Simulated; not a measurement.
# Ba4Ni2O12Mg2, a composed functional: a self-consistent calculation at fixed positions

Program: an electronic-structure code (development build), plane waves with its own PAW datasets. The cell is disordered. It was generated, and needn't be a real material.

## Input

Lengths are in Å, energies in eV and positions fractional. Keys for the starting density, mixing and convergence are left out.

```yaml
crystal:
  lattice:
    - [6.127427, 0.472783, 0.262565]
    - [-0.329798, 6.944449, -1.27098]
    - [-0.296604, -0.526716, 6.593189]
  atoms:
    - { symbol: Ba, position: [0.69481, 0.350234, 0.250559] }
    - { symbol: Ba, position: [0.281947, 0.792403, 0.078585] }
    - { symbol: Ba, position: [0.298822, 0.141991, 0.546972] }
    - { symbol: Ba, position: [0.654396, 0.484254, 0.788467] }
    - { symbol: Ni, position: [0.294834, 0.188782, 0.060535] }
    - { symbol: Ni, position: [0.927483, 0.78687, 0.35797] }
    - { symbol: O, position: [0.10724, 0.624893, 0.727898] }
    - { symbol: O, position: [0.927482, 0.592568, 0.078424] }
    - { symbol: O, position: [0.121725, 0.817892, 0.625397] }
    - { symbol: O, position: [0.658062, 0.964923, 0.232078] }
    - { symbol: O, position: [0.090439, 0.291021, 0.87969] }
    - { symbol: O, position: [0.680646, 0.961319, 0.979635] }
    - { symbol: O, position: [0.918036, 0.274227, 0.544393] }
    - { symbol: O, position: [0.073297, 0.413213, 0.121041] }
    - { symbol: O, position: [0.092742, 0.296258, 0.301077] }
    - { symbol: O, position: [0.321171, 0.476308, 0.188026] }
    - { symbol: O, position: [0.911133, 0.071464, 0.354892] }
    - { symbol: O, position: [0.746364, 0.81441, 0.747749] }
    - { symbol: Mg, position: [0.865015, 0.081659, 0.737302] }
    - { symbol: Mg, position: [0.555405, 0.774463, 0.47219] }
kpoints:
  mp_grid: { grid: [3, 3, 3], shift: [0.5, 0.5, 0.5] }
magnetization:
  spin_polarized: false
scf:
  occupations: { method: cold, width: 0.2962 }
  lower_state_search: "off"
hamiltonian:
  pseudopotentials: { kind: paw }
  xc: { exchange: r2scan, correlation: pbe }
basis:
  ecutwfc: 500
```

## Result

- Free energy: -46192.3780 eV per cell, -2309.6189 eV per atom (its zero depends on the PAW datasets)
- Energy extrapolated to zero smearing: -46192.3878 eV per cell
- Valence electrons: 168
- k-points at the start of the run: 14
- Spin: not polarised

Electrons near each atom are the smooth valence density's integral over a sphere (radii in Å: Ba 1.40, Ni 1.38, O 0.95, Mg 1.40). The spheres may overlap, only waves up to 11 Å⁻¹ are summed, and the values aren't ionic charges.

| Atom | Electrons |
|---|---|
| Ba 1 | 7.55 |
| Ba 2 | 7.50 |
| Ba 3 | 7.51 |
| Ba 4 | 7.49 |
| Ni 5 | 17.95 |
| Ni 6 | 17.72 |
| O 7 | 5.44 |
| O 8 | 5.67 |
| O 9 | 5.52 |
| O 10 | 5.58 |
| O 11 | 5.68 |
| O 12 | 5.51 |
| O 13 | 5.67 |
| O 14 | 5.64 |
| O 15 | 5.66 |
| O 16 | 5.66 |
| O 17 | 5.57 |
| O 18 | 5.64 |
| Mg 19 | 9.28 |
| Mg 20 | 9.05 |

Long-wave Fourier components of the smooth valence density, as its integral over the cell times exp(-iG·r), in electrons:

| h k l | d, Å | Re | Im |
|---|---|---|---|
| 0 1 0 | 6.832 | 11.7 | -2.83 |
| 0 0 1 | 6.402 | 2.75 | -19.4 |
| 1 0 0 | 6.150 | 27.2 | 2.36 |
| 0 1 -1 | 5.410 | -7.70 | -21.1 |
| 1 1 0 | 4.617 | -23.7 | 9.13 |
| 1 -1 0 | 4.526 | 17.6 | 8.39 |
| 1 0 -1 | 4.441 | -4.64 | -17.9 |
| 1 0 1 | 4.429 | -16.4 | -19.6 |
| 0 1 1 | 4.171 | -10.8 | -17.5 |
| 1 1 -1 | 4.099 | -29.0 | -12.2 |
| 1 -1 1 | 4.026 | -7.38 | -6.70 |
| 1 1 1 | 3.468 | -10.8 | 15.7 |
| 1 -1 -1 | 3.435 | 1.28 | 3.34 |
| 0 2 0 | 3.416 | -27.4 | 5.31 |

This state isn't known to be the ground state.
